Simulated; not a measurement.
# F6TiRb2K, a composed functional: a self-consistent calculation at fixed positions

Program: an electronic-structure code (development build), plane waves with its own PAW datasets. The cell matches entry 1540114 of the Crystallography Open Database, at 1.022 times its volume per atom.

## Input

Lengths are in Å, energies in eV and positions fractional. Keys for the starting density, mixing and convergence are left out.

```yaml
crystal:
  lattice:
    - [0.0, 4.487057, 4.487057]
    - [4.487057, 0.0, 4.487057]
    - [4.487057, 4.487057, 0.0]
  atoms:
    - { symbol: F, position: [0.7807, 0.2193, 0.2193] }
    - { symbol: F, position: [0.2193, 0.7807, 0.2193] }
    - { symbol: F, position: [0.2193, 0.7807, 0.7807] }
    - { symbol: F, position: [0.7807, 0.2193, 0.7807] }
    - { symbol: F, position: [0.2193, 0.2193, 0.7807] }
    - { symbol: F, position: [0.7807, 0.7807, 0.2193] }
    - { symbol: Ti, position: [0.0, 0.0, 0.0] }
    - { symbol: Rb, position: [0.25, 0.25, 0.25] }
    - { symbol: Rb, position: [0.75, 0.75, 0.75] }
    - { symbol: K, position: [0.5, 0.5, 0.5] }
kpoints:
  mp_grid: { grid: [2, 2, 2], shift: [0, 0, 0] }
magnetization:
  spin_polarized: false
scf:
  occupations: { method: fermi_dirac }
hamiltonian:
  pseudopotentials: { kind: paw }
  xc:
    exchange: pbe
    correlation: pbe
    exx: [{ coeff: 0.253, omega: 1.097 }, { coeff: 0.03 }]
basis:
  ecutwfc: 420
```

## Result

The hybrid ran on the mesh above. Its free energy and density were then corrected to a 4×4×4 mesh, by adding the change that a PBE run showed between the two meshes.

- Free energy: -15437.3519 eV per cell, -1543.7352 eV per atom (its zero depends on the PAW datasets)
- Valence electrons: 81
- k-points at the start of the run: 3
- Spin: not polarised

Electrons near each atom are the smooth valence density's integral over a sphere (radii in Å: F 0.96, Ti 1.40, Rb 1.40, K 1.40). The spheres may overlap, only waves up to 11 Å⁻¹ are summed, and the values aren't ionic charges.

| Atom | Electrons |
|---|---|
| F 1 | 6.75 |
| F 2 | 6.75 |
| F 3 | 6.75 |
| F 4 | 6.75 |
| F 5 | 6.75 |
| F 6 | 6.75 |
| Ti 7 | 11.65 |
| Rb 8 | 7.45 |
| Rb 9 | 7.45 |
| K 10 | 7.93 |

Long-wave Fourier components of the smooth valence density, as its integral over the cell times exp(-iG·r), in electrons:

| h k l | d, Å | Re | Im |
|---|---|---|---|
| 0 0 1 | 5.181 | 10.1 | 0.00 |
| 0 1 0 | 5.181 | 10.1 | 0.00 |
| 1 0 0 | 5.181 | 10.1 | 0.00 |
| 1 1 1 | 5.181 | 10.1 | 0.00 |
| 0 1 1 | 4.487 | 17.4 | 0.00 |
| 1 0 1 | 4.487 | 17.4 | 0.00 |
| 1 1 0 | 4.487 | 17.4 | 0.00 |
| 1 2 1 | 3.173 | 12.0 | 0.00 |
| 2 1 1 | 3.173 | 12.0 | 0.00 |
| 0 1 -1 | 3.173 | 12.0 | 0.00 |
| 1 0 -1 | 3.173 | 12.0 | 0.00 |
| 1 1 2 | 3.173 | 12.0 | 0.00 |
| 1 -1 0 | 3.173 | 12.0 | 0.00 |
| 0 1 2 | 2.706 | 0.31 | 0.00 |

This state isn't known to be the ground state.
